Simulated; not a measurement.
# Hg4F8, a composed functional: a self-consistent calculation at fixed positions

Program: an electronic-structure code (development build), plane waves with its own PAW datasets. The cell is strained, with displaced atoms. It was generated, and needn't be a real material.

## Input

Lengths are in Å, energies in eV and positions fractional. Keys for the starting density, mixing and convergence are left out.

```yaml
crystal:
  lattice:
    - [-2.866954, 2.895925, 5.464278]
    - [2.765764, -2.777312, 5.354377]
    - [2.810788, 2.831047, 0.004356]
  atoms:
    - { symbol: Hg, position: [0.999679, 0.993191, 0.004228] }
    - { symbol: Hg, position: [0.993612, 0.496971, 0.507671] }
    - { symbol: Hg, position: [0.495525, 3.5e-05, 0.495377] }
    - { symbol: Hg, position: [0.491832, 0.508306, 0.994511] }
    - { symbol: F, position: [0.124477, 0.118823, 0.541185] }
    - { symbol: F, position: [0.131917, 0.619318, 0.976415] }
    - { symbol: F, position: [0.627782, 0.135275, 0.000443] }
    - { symbol: F, position: [0.618439, 0.632022, 0.51912] }
    - { symbol: F, position: [0.374819, 0.372688, 0.480846] }
    - { symbol: F, position: [0.368593, 0.881094, 0.017862] }
    - { symbol: F, position: [0.891368, 0.370162, 0.975848] }
    - { symbol: F, position: [0.890699, 0.859682, 0.495221] }
kpoints:
  mp_grid: { grid: [3, 3, 5], shift: [0.0, 0.5, 0.0] }
magnetization:
  spin_polarized: false
scf:
  occupations: { method: gaussian, width: 0.0277 }
  lower_state_search: "off"
hamiltonian:
  pseudopotentials: { kind: paw }
  xc: { exchange: { pbe: 0.13, slater: 0.87 }, correlation: pbe }
basis:
  ecutwfc: 420
```

## Result

- Free energy: -60206.8397 eV per cell, -5017.2366 eV per atom (its zero depends on the PAW datasets)
- Energy extrapolated to zero smearing: -60206.8397 eV per cell
- Valence electrons: 136
- k-points at the start of the run: 23
- Spin: not polarised

Electrons near each atom are the smooth valence density's integral over a sphere (radii in Å: Hg 1.40, F 0.96). The spheres may overlap, only waves up to 11 Å⁻¹ are summed, and the values aren't ionic charges.

| Atom | Electrons |
|---|---|
| Hg 1 | 18.32 |
| Hg 2 | 18.33 |
| Hg 3 | 18.29 |
| Hg 4 | 18.30 |
| F 5 | 6.60 |
| F 6 | 6.60 |
| F 7 | 6.58 |
| F 8 | 6.59 |
| F 9 | 6.59 |
| F 10 | 6.60 |
| F 11 | 6.60 |
| F 12 | 6.59 |

Long-wave Fourier components of the smooth valence density, as its integral over the cell times exp(-iG·r), in electrons:

| h k l | d, Å | Re | Im |
|---|---|---|---|
| 1 0 0 | 6.516 | 0.84 | -2.17 |
| 0 1 0 | 6.343 | -0.16 | 1.28 |
| 1 1 0 | 5.408 | 0.32 | -0.71 |
| 1 -1 0 | 3.996 | -0.13 | -0.24 |
| 0 0 1 | 3.989 | 0.14 | 2.90 |
| 1 0 1 | 3.413 | 0.06 | 1.76 |
| 1 0 -1 | 3.392 | 0.47 | -3.85 |
| 0 1 -1 | 3.384 | -0.59 | 2.65 |
| 0 1 1 | 3.370 | 0.63 | -2.51 |
| 2 1 0 | 3.321 | -0.54 | -0.81 |
| 2 0 0 | 3.258 | 54.5 | 2.99 |
| 1 2 0 | 3.252 | 0.89 | 1.05 |
| 1 1 1 | 3.213 | 54.8 | 1.42 |
| 1 1 -1 | 3.207 | 50.0 | 1.69 |

This state isn't known to be the ground state.
